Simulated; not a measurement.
# V2O4Li2, r2SCAN +U: a self-consistent calculation at fixed positions

Program: an electronic-structure code (development build), plane waves with its own PAW datasets. The cell is a known structure type with other elements put in, at an estimated volume. It was generated, and needn't be a real material.

## Input

Lengths are in Å, energies in eV and positions fractional. Keys for the starting density, mixing and convergence are left out.

```yaml
crystal:
  lattice:
    - [2.7291622, 0.0, 0.0]
    - [-1.36458059, 2.363528, 0.0]
    - [0.0, 0.0, 10.75686869]
  atoms:
    - { symbol: V, position: [0.6667, 0.3333, 0.25] }
    - { symbol: V, position: [0.3334, 0.6667, 0.75] }
    - { symbol: O, position: [0.3333, 0.6667, 0.1418] }
    - { symbol: O, position: [0.6666, 0.3333, 0.6418] }
    - { symbol: O, position: [0.3333, 0.6667, 0.3582] }
    - { symbol: O, position: [0.6667, 0.3334, 0.8582] }
    - { symbol: Li, position: [0.0, 0.0, 0.0] }
    - { symbol: Li, position: [0.0, 0.0, 0.5] }
kpoints:
  mp_grid: { grid: [7, 7, 2], shift: [0.0, 0.0, 0.0] }
magnetization:
  spin_polarized: true
scf:
  occupations: { method: cold, width: 0.1387 }
hamiltonian:
  pseudopotentials: { kind: paw }
  xc: r2scan
  hubbard:
    projectors: all-electron-ortho-atomic
    sites: [{ species: V, l: d, u_eff: 1.54 }]
basis:
  ecutwfc: 500
```

## Result

- Free energy: -8525.0426 eV per cell, -1065.6303 eV per atom (its zero depends on the PAW datasets)
- Energy extrapolated to zero smearing: -8525.0426 eV per cell
- Valence electrons: 56
- k-points at the start of the run: 50
- Spin: collinear, with every site's spin moment under 0.01 μB

Electrons near each atom are the smooth valence density's integral over a sphere (radii in Å: V 1.40, O 0.95, Li 1.40). The spheres may overlap, only waves up to 11 Å⁻¹ are summed, and the values aren't ionic charges.

| Atom | Electrons |
|---|---|
| V 1 | 13.52 |
| V 2 | 13.52 |
| O 3 | 5.83 |
| O 4 | 5.83 |
| O 5 | 5.83 |
| O 6 | 5.83 |
| Li 7 | 3.05 |
| Li 8 | 3.05 |

Long-wave Fourier components of the smooth valence density, as the integral over the cell of the density times exp(-iG·r), in electrons:

| h k l | d, Å | Re | Im |
|---|---|---|---|
| 0 0 2 | 5.378 | -21.8 | 0.00 |
| 0 0 4 | 2.689 | 3.47 | 0.00 |
| 0 1 0 | 2.364 | -10.9 | 0.00 |
| 1 0 0 | 2.364 | -10.9 | 0.00 |
| 1 -1 0 | 2.364 | -10.9 | 0.00 |
| 0 1 1 | 2.308 | -1.74 | 0.00 |
| 0 1 -1 | 2.308 | 1.73 | 0.00 |
| 1 0 1 | 2.308 | 1.73 | 0.00 |
| 1 0 -1 | 2.308 | -1.73 | 0.01 |
| 1 -1 1 | 2.308 | -1.73 | 0.01 |
| 1 -1 -1 | 2.308 | 1.73 | -0.01 |
| 0 1 2 | 2.164 | 10.7 | 0.00 |
| 0 1 -2 | 2.164 | 10.7 | 0.00 |
| 1 0 2 | 2.164 | 10.7 | 0.00 |

This state isn't known to be the ground state.
